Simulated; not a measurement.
# La2Si4Al2, PBE: a self-consistent calculation at fixed positions

Program: an electronic-structure code (development build), plane waves with its own PAW datasets. The cell matches entry 7222181 of the Crystallography Open Database, at 0.983 times its volume per atom.

## Input

Lengths are in Å, energies in eV and positions fractional. Keys for the starting density, mixing and convergence are left out.

```yaml
crystal:
  lattice:
    - [2.08601, 3.613073, 0.0]
    - [-2.08601, 3.613073, 0.0]
    - [0.0, 0.0, 11.371639]
  atoms:
    - { symbol: La, position: [0.0, 0.0, 0.1867] }
    - { symbol: La, position: [0.0, 0.0, 0.8133] }
    - { symbol: Si, position: [0.3333, 0.3334, 0.9935] }
    - { symbol: Si, position: [0.6667, 0.6666, 0.0065] }
    - { symbol: Si, position: [0.3333, 0.3334, 0.3593] }
    - { symbol: Si, position: [0.6667, 0.6666, 0.6407] }
    - { symbol: Al, position: [0.3333, 0.3334, 0.583] }
    - { symbol: Al, position: [0.6667, 0.6666, 0.417] }
kpoints:
  mp_grid: { grid: [5, 5, 2], shift: [0.0, 0.0, 0.0] }
magnetization:
  spin_polarized: false
scf:
  occupations: { method: fermi_dirac }
  lower_state_search: "off"
hamiltonian:
  pseudopotentials: { kind: paw }
  xc: pbe
basis:
  ecutwfc: 420
```

## Result

- Free energy: -16122.5759 eV per cell, -2015.3220 eV per atom (its zero depends on the PAW datasets)
- Energy extrapolated to zero smearing: -16122.5123 eV per cell
- Valence electrons: 44
- k-points at the start of the run: 18
- Spin: not polarised

Electrons near each atom are the smooth valence density's integral over a sphere (radii in Å: La 1.40, Si 1.40, Al 1.40). The spheres may overlap, only waves up to 11 Å⁻¹ are summed, and the values aren't ionic charges.

| Atom | Electrons |
|---|---|
| La 1 | 8.26 |
| La 2 | 8.26 |
| Si 3 | 3.49 |
| Si 4 | 3.49 |
| Si 5 | 3.52 |
| Si 6 | 3.52 |
| Al 7 | 2.19 |
| Al 8 | 2.19 |

Long-wave Fourier components of the smooth valence density, as its integral over the cell times exp(-iG·r), in electrons:

| h k l | d, Å | Re | Im |
|---|---|---|---|
| 0 0 1 | 11.372 | 5.87 | 0.00 |
| 0 0 2 | 5.686 | -4.74 | 0.00 |
| 0 0 3 | 3.791 | -3.60 | 0.00 |
| 0 1 0 | 3.613 | 6.19 | 0.00 |
| 1 1 0 | 3.613 | 6.20 | 0.00 |
| 1 0 0 | 3.613 | 6.20 | 0.00 |
| 0 1 1 | 3.443 | 2.71 | 0.00 |
| 0 1 -1 | 3.443 | 5.31 | 0.00 |
| 1 1 1 | 3.443 | 5.31 | 0.00 |
| 1 1 -1 | 3.443 | 2.71 | 0.00 |
| 1 0 1 | 3.443 | 2.71 | 0.00 |
| 1 0 -1 | 3.443 | 5.31 | 0.00 |
| 0 1 2 | 3.050 | -5.47 | 0.00 |
| 0 1 -2 | 3.050 | -8.26 | 0.00 |

This state isn't known to be the ground state.
